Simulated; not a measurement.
# Sn4La2Cu2, PBEsol: a self-consistent calculation at fixed positions

Program: an electronic-structure code (development build), plane waves with its own PAW datasets. The cell is a known structure type with other elements put in, then strained and with its atoms displaced. It was generated, and needn't be a real material.

## Input

Lengths are in Å, energies in eV and positions fractional. Keys for the starting density, mixing and convergence are left out.

```yaml
crystal:
  lattice:
    - [4.518405, 0.007761, -0.021074]
    - [2.242602, -9.564266, 0.006172]
    - [0.020843, 0.007726, -4.438374]
  atoms:
    - { symbol: Sn, position: [0.029437, 0.923932, 0.763625] }
    - { symbol: Sn, position: [0.960518, 0.081362, 0.2697] }
    - { symbol: La, position: [0.385156, 0.227727, 0.777869] }
    - { symbol: La, position: [0.597111, 0.781287, 0.269786] }
    - { symbol: Sn, position: [0.754675, 0.491096, 0.743512] }
    - { symbol: Sn, position: [0.232598, 0.514219, 0.235402] }
    - { symbol: Cu, position: [0.154546, 0.650808, 0.72333], spin: 1, spin_axis: [0.0047, 0.00174, -0.99999] }
    - { symbol: Cu, position: [0.831011, 0.345025, 0.253717], spin: 1, spin_axis: [0.0047, 0.00174, -0.99999] }
kpoints:
  mp_grid: { grid: [4, 2, 4], shift: [0.0, 0.5, 0.0] }
magnetization:
  noncollinear: true
  spin_orbit: false
scf:
  occupations: { method: fermi_dirac }
hamiltonian:
  pseudopotentials: { kind: paw }
  xc: pbesol
basis:
  ecutwfc: 420
```

## Result

- Free energy: -49303.4963 eV per cell, -6162.9370 eV per atom (its zero depends on the PAW datasets)
- Energy extrapolated to zero smearing: -49303.4473 eV per cell
- Valence electrons: 116
- k-points at the start of the run: 16
- Spin: spinor wavefunctions, with every site's spin moment under 0.01 μB

Electrons near each atom are the smooth valence density's integral over a sphere (radii in Å: Sn 1.40, La 1.40, Cu 1.40). The spheres may overlap, only waves up to 11 Å⁻¹ are summed, and the values aren't ionic charges.

| Atom | Electrons |
|---|---|
| Sn 1 | 12.44 |
| Sn 2 | 12.45 |
| La 3 | 8.16 |
| La 4 | 8.16 |
| Sn 5 | 12.40 |
| Sn 6 | 12.41 |
| Cu 7 | 18.67 |
| Cu 8 | 18.65 |

Long-wave Fourier components of the smooth valence density, as its integral over the cell times exp(-iG·r), in electrons:

| h k l | d, Å | Re | Im |
|---|---|---|---|
| 0 1 0 | 9.568 | -20.9 | -0.32 |
| 0 2 0 | 4.784 | 8.92 | -0.67 |
| 0 0 1 | 4.438 | -2.71 | -0.20 |
| 1 0 0 | 4.401 | 29.3 | 0.93 |
| 1 1 0 | 4.394 | 23.8 | 0.81 |
| 0 1 -1 | 4.032 | 24.0 | -2.13 |
| 0 1 1 | 4.021 | -22.0 | -2.96 |
| 1 -1 0 | 3.693 | -14.7 | -0.04 |
| 1 2 0 | 3.681 | -12.9 | -2.26 |
| 0 2 -1 | 3.259 | -13.0 | 1.71 |
| 0 2 1 | 3.248 | 15.0 | 4.30 |
| 0 3 0 | 3.189 | 9.61 | 2.26 |
| 1 0 1 | 3.140 | 15.0 | 0.25 |
| 1 1 1 | 3.136 | -21.9 | -1.01 |

This state isn't known to be the ground state.
